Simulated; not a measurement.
# TiAu2, a composed functional: a self-consistent calculation at fixed positions

Program: an electronic-structure code (development build), plane waves with its own PAW datasets. The cell is a known structure type with other elements put in, at an estimated volume. It was generated, and needn't be a real material.

## Input

Lengths are in Å, energies in eV and positions fractional. Keys for the starting density, mixing and convergence are left out.

```yaml
crystal:
  lattice:
    - [0.0, 3.373824, 0.0]
    - [3.373824, 0.0, 0.0]
    - [1.686912, 1.686912, -4.309827]
  atoms:
    - { symbol: Ti, position: [0.0, 0.0, 0.0], spin: 1.0 }
    - { symbol: Au, position: [0.35, 0.35, 0.3] }
    - { symbol: Au, position: [0.65, 0.65, 0.7] }
kpoints:
  mp_grid: { grid: [6, 6, 4], shift: [0, 0, 0] }
magnetization:
  spin_polarized: true
scf:
  occupations: { method: fermi_dirac, width: 0.0875 }
hamiltonian:
  pseudopotentials: { kind: paw }
  xc:
    exchange: hjs_pbesol
    correlation: pbesol
    exx: { coeff: 0.163, omega: 0.17 }
basis:
  ecutwfc: 420
```

## Result

- Free energy: -28545.1844 eV per cell, -9515.0615 eV per atom (its zero depends on the PAW datasets)
- Energy extrapolated to zero smearing: -28545.1711 eV per cell
- Valence electrons: 50
- k-points at the start of the run: 47
- Spin: collinear
- Total spin moment of the cell: about 0.5 μB

Electrons near each atom are the smooth valence density's integral over a sphere (radii in Å: Ti 1.40, Au 1.40). The spheres may overlap, only waves up to 11 Å⁻¹ are summed, and the values aren't ionic charges. The spin moments are the program's own, from other spheres that don't overlap.

| Atom | Electrons | Spin moment, μB |
|---|---|---|
| Ti 1 | 10.94 | 0.41 |
| Au 2 | 18.07 | 0.01 |
| Au 3 | 18.07 | 0.01 |

Long-wave Fourier components of the smooth valence density, as its integral over the cell times exp(-iG·r), in electrons:

| h k l | d, Å | Re | Im |
|---|---|---|---|
| 0 0 1 | 4.310 | -0.03 | 0.00 |
| 0 1 0 | 3.142 | -6.85 | 0.00 |
| 0 1 1 | 3.142 | -6.85 | 0.00 |
| 1 0 0 | 3.142 | -6.85 | 0.00 |
| 1 0 1 | 3.142 | -6.85 | 0.00 |
| 1 1 1 | 2.386 | 24.0 | 0.00 |
| 1 -1 0 | 2.386 | 24.0 | 0.00 |
| 0 1 2 | 2.188 | 20.7 | 0.00 |
| 0 1 -1 | 2.188 | 20.7 | 0.00 |
| 1 0 2 | 2.188 | 20.7 | 0.00 |
| 1 0 -1 | 2.188 | 20.7 | 0.00 |
| 0 0 2 | 2.155 | -7.63 | 0.00 |
| 1 1 0 | 2.087 | 0.41 | 0.00 |
| 1 1 2 | 2.087 | 0.40 | 0.00 |

This state isn't known to be the ground state.
